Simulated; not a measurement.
# In2Se4Tl2, r2SCAN: a self-consistent calculation at fixed positions

Program: an electronic-structure code (development build), plane waves with its own PAW datasets. The cell is a known structure type with other elements put in, at an estimated volume, with no exact symmetry. It was generated, and needn't be a real material.

## Input

Lengths are in Å, energies in eV and positions fractional. Keys for the starting density, mixing and convergence are left out.

```yaml
crystal:
  lattice:
    - [-4.15641801, 4.13854281, 3.42991311]
    - [4.20549607, -4.0888135, 3.42914402]
    - [4.09735994, 4.02975442, -3.37122385]
  atoms:
    - { symbol: In, position: [0.758014, 0.228777, 0.423162] }
    - { symbol: In, position: [0.304949, 0.801946, 0.511668] }
    - { symbol: Se, position: [0.704419, 0.178957, 0.793129] }
    - { symbol: Se, position: [0.213265, 0.287805, 0.501866] }
    - { symbol: Se, position: [0.258263, 0.791381, 0.149578] }
    - { symbol: Se, position: [0.7887, 0.651589, 0.490436] }
    - { symbol: Tl, position: [0.251681, 0.263177, 0.050556] }
    - { symbol: Tl, position: [0.728185, 0.728315, 0.974149] }
kpoints:
  mp_grid: { grid: [4, 4, 3], shift: [0.0, 0.5, 0.0] }
magnetization:
  spin_polarized: false
scf:
  occupations: { method: cold, width: 0.0352 }
  lower_state_search: "off"
hamiltonian:
  pseudopotentials: { kind: paw }
  xc: r2scan
basis:
  ecutwfc: 500
```

## Result

- Free energy: -56056.6221 eV per cell, -7007.0778 eV per atom (its zero depends on the PAW datasets)
- Energy extrapolated to zero smearing: -56056.6221 eV per cell
- Valence electrons: 116
- k-points at the start of the run: 24
- Spin: not polarised

Electrons near each atom are the smooth valence density's integral over a sphere (radii in Å: In 1.40, Se 1.40, Tl 1.40). The spheres may overlap, only waves up to 11 Å⁻¹ are summed, and the values aren't ionic charges.

| Atom | Electrons |
|---|---|
| In 1 | 11.31 |
| In 2 | 11.55 |
| Se 3 | 15.12 |
| Se 4 | 14.87 |
| Se 5 | 15.11 |
| Se 6 | 14.89 |
| Tl 7 | 11.17 |
| Tl 8 | 11.17 |

Long-wave Fourier components of the smooth valence density, as the integral over the cell of the density times exp(-iG·r), in electrons:

| h k l | d, Å | Re | Im |
|---|---|---|---|
| 1 -1 0 | 5.865 | -6.15 | -2.12 |
| 0 0 1 | 5.780 | -16.1 | -4.27 |
| 0 1 0 | 5.325 | 0.74 | -1.85 |
| 1 0 0 | 5.290 | -2.61 | -0.10 |
| 1 0 -1 | 5.250 | 16.0 | 0.32 |
| 0 1 -1 | 5.215 | -5.19 | 3.41 |
| 1 -1 -1 | 4.151 | 8.13 | 2.11 |
| 1 -1 1 | 4.083 | 0.34 | 1.64 |
| 1 1 -1 | 3.429 | 12.7 | 9.66 |
| 1 -2 0 | 3.280 | -37.9 | 8.58 |
| 0 1 1 | 3.268 | 19.3 | 7.82 |
| 2 -1 -1 | 3.263 | -33.1 | 3.88 |
| 2 -1 0 | 3.256 | 17.9 | -4.06 |
| 1 0 1 | 3.244 | -23.7 | -6.48 |

This state isn't known to be the ground state.
